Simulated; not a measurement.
# Pt2CaS2, PBE: a self-consistent calculation at fixed positions

Program: an electronic-structure code (development build), plane waves with its own PAW datasets. The cell is disordered. It was generated, and needn't be a real material.

## Input

Lengths are in Å, energies in eV and positions fractional. Keys for the starting density, mixing and convergence are left out.

```yaml
crystal:
  lattice:
    - [4.576526, -0.479995, -0.305841]
    - [-1.186615, 4.522026, -0.211111]
    - [-0.211266, -0.067923, 4.807689]
  atoms:
    - { symbol: Pt, position: [0.333917, 0.987655, 0.56409] }
    - { symbol: Pt, position: [0.474404, 0.252667, 0.098192] }
    - { symbol: Ca, position: [0.085548, 0.616482, 0.011102] }
    - { symbol: S, position: [0.983877, 0.299378, 0.486384] }
    - { symbol: S, position: [0.709, 0.781664, 0.353875] }
kpoints:
  mp_grid: { grid: [4, 4, 4], shift: [0.0, 0.0, 0.0] }
magnetization:
  spin_polarized: false
scf:
  occupations: { method: fermi_dirac }
  lower_state_search: "off"
hamiltonian:
  pseudopotentials: { kind: paw }
  xc: pbe
basis:
  ecutwfc: 420
```

## Result

- Free energy: -28667.6853 eV per cell, -5733.5371 eV per atom (its zero depends on the PAW datasets)
- Energy extrapolated to zero smearing: -28667.6328 eV per cell
- Valence electrons: 58
- k-points at the start of the run: 36
- Spin: not polarised

Electrons near each atom are the smooth valence density's integral over a sphere (radii in Å: Pt 1.40, Ca 1.40, S 1.32). The spheres may overlap, only waves up to 11 Å⁻¹ are summed, and the values aren't ionic charges.

| Atom | Electrons |
|---|---|
| Pt 1 | 16.93 |
| Pt 2 | 17.00 |
| Ca 3 | 8.66 |
| S 4 | 5.27 |
| S 5 | 5.34 |

Long-wave Fourier components of the smooth valence density, as its integral over the cell times exp(-iG·r), in electrons:

| h k l | d, Å | Re | Im |
|---|---|---|---|
| 0 0 1 | 4.764 | -0.72 | -6.99 |
| 0 1 0 | 4.367 | 7.84 | -8.01 |
| 1 0 0 | 4.283 | -11.6 | -13.7 |
| 1 -1 0 | 3.812 | -9.92 | -20.0 |
| 1 0 -1 | 3.420 | -6.59 | -1.79 |
| 0 1 -1 | 3.377 | -10.2 | -10.2 |
| 0 1 1 | 3.082 | -18.7 | -0.75 |
| 1 -1 -1 | 3.035 | 3.04 | 0.32 |
| 1 0 1 | 2.993 | 3.32 | 6.55 |
| 1 -1 1 | 2.922 | -0.35 | -9.15 |
| 1 1 0 | 2.625 | -9.36 | 3.55 |
| 1 1 -1 | 2.445 | -5.72 | 19.5 |
| 0 0 2 | 2.382 | 14.0 | -13.0 |
| 1 -2 0 | 2.307 | 5.20 | -3.33 |

This state isn't known to be the ground state.
